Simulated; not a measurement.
# LaBAl2Ru2Na2S2O8, PBE: a self-consistent calculation at fixed positions

Program: an electronic-structure code (development build), plane waves with its own PAW datasets. The cell is a stack of two films. It was generated, and needn't be a real material.

## Input

Lengths are in Å, energies in eV and positions fractional. Keys for the starting density, mixing and convergence are left out.

```yaml
crystal:
  lattice:
    - [4.424016, -0.016693, 0.003838]
    - [-0.374959, 5.537519, -0.030259]
    - [0.009457, -0.059304, 10.835782]
  atoms:
    - { symbol: La, position: [0.354276, 0.459336, 0.090186] }
    - { symbol: B, position: [0.354177, 0.959922, 0.086401] }
    - { symbol: Al, position: [0.846121, 0.711958, 0.269628] }
    - { symbol: Al, position: [0.856266, 0.220555, 0.268595] }
    - { symbol: Ru, position: [0.343367, 0.957042, 0.272412] }
    - { symbol: Ru, position: [0.853035, 0.967726, 0.091809] }
    - { symbol: Na, position: [0.320076, 0.05655, 0.79324] }
    - { symbol: Na, position: [0.379984, 0.531344, 0.567191] }
    - { symbol: S, position: [0.875114, 0.513718, 0.815324] }
    - { symbol: S, position: [0.82957, 0.089074, 0.540007] }
    - { symbol: O, position: [0.788554, 0.734991, 0.901805] }
    - { symbol: O, position: [0.909738, 0.870052, 0.449618] }
    - { symbol: O, position: [0.084583, 0.663719, 0.740142] }
    - { symbol: O, position: [0.609254, 0.933173, 0.619665] }
    - { symbol: O, position: [0.629822, 0.419423, 0.750117] }
    - { symbol: O, position: [0.077437, 0.181402, 0.605898] }
    - { symbol: O, position: [0.984515, 0.344103, 0.893051] }
    - { symbol: O, position: [0.712054, 0.26184, 0.467006] }
kpoints:
  mp_grid: { grid: [4, 3, 2], shift: [0.0, 0.5, 0.0] }
magnetization:
  spin_polarized: false
scf:
  occupations: { method: fermi_dirac }
  lower_state_search: "off"
hamiltonian:
  pseudopotentials: { kind: paw }
  xc: pbe
basis:
  ecutwfc: 420
```

## Result

- Free energy: -28551.9335 eV per cell, -1586.2185 eV per atom (its zero depends on the PAW datasets)
- Energy extrapolated to zero smearing: -28551.8636 eV per cell
- Valence electrons: 130
- k-points at the start of the run: 14
- Spin: not polarised

Electrons near each atom are the smooth valence density's integral over a sphere (radii in Å: La 1.40, B 1.15, Al 1.40, Ru 1.40, Na 1.40, S 1.32, O 0.95). The spheres may overlap, only waves up to 11 Å⁻¹ are summed, and the values aren't ionic charges.

| Atom | Electrons |
|---|---|
| La 1 | 8.16 |
| B 2 | 2.88 |
| Al 3 | 2.36 |
| Al 4 | 2.31 |
| Ru 5 | 15.26 |
| Ru 6 | 15.22 |
| Na 7 | 8.28 |
| Na 8 | 8.30 |
| S 9 | 10.94 |
| S 10 | 10.50 |
| O 11 | 5.77 |
| O 12 | 5.78 |
| O 13 | 5.98 |
| O 14 | 5.86 |
| O 15 | 6.12 |
| O 16 | 6.10 |
| O 17 | 6.09 |
| O 18 | 6.10 |

Long-wave Fourier components of the smooth valence density, as its integral over the cell times exp(-iG·r), in electrons:

| h k l | d, Å | Re | Im |
|---|---|---|---|
| 0 0 1 | 10.835 | 0.96 | 6.26 |
| 0 1 0 | 5.536 | 19.7 | 0.78 |
| 0 0 2 | 5.418 | -4.58 | -13.4 |
| 0 1 -1 | 4.952 | -7.69 | 27.0 |
| 0 1 1 | 4.908 | 3.51 | -16.6 |
| 1 0 0 | 4.413 | 3.88 | 4.40 |
| 1 0 1 | 4.088 | 3.51 | 6.42 |
| 1 0 -1 | 4.085 | 11.2 | -3.64 |
| 0 1 -2 | 3.893 | -3.07 | 1.87 |
| 0 1 2 | 3.851 | -5.06 | -11.4 |
| 0 0 3 | 3.612 | -14.4 | -1.92 |
| 1 -1 0 | 3.577 | 4.32 | 1.28 |
| 1 0 2 | 3.423 | 5.46 | 24.2 |
| 1 0 -2 | 3.420 | 11.2 | 12.2 |

This state isn't known to be the ground state.
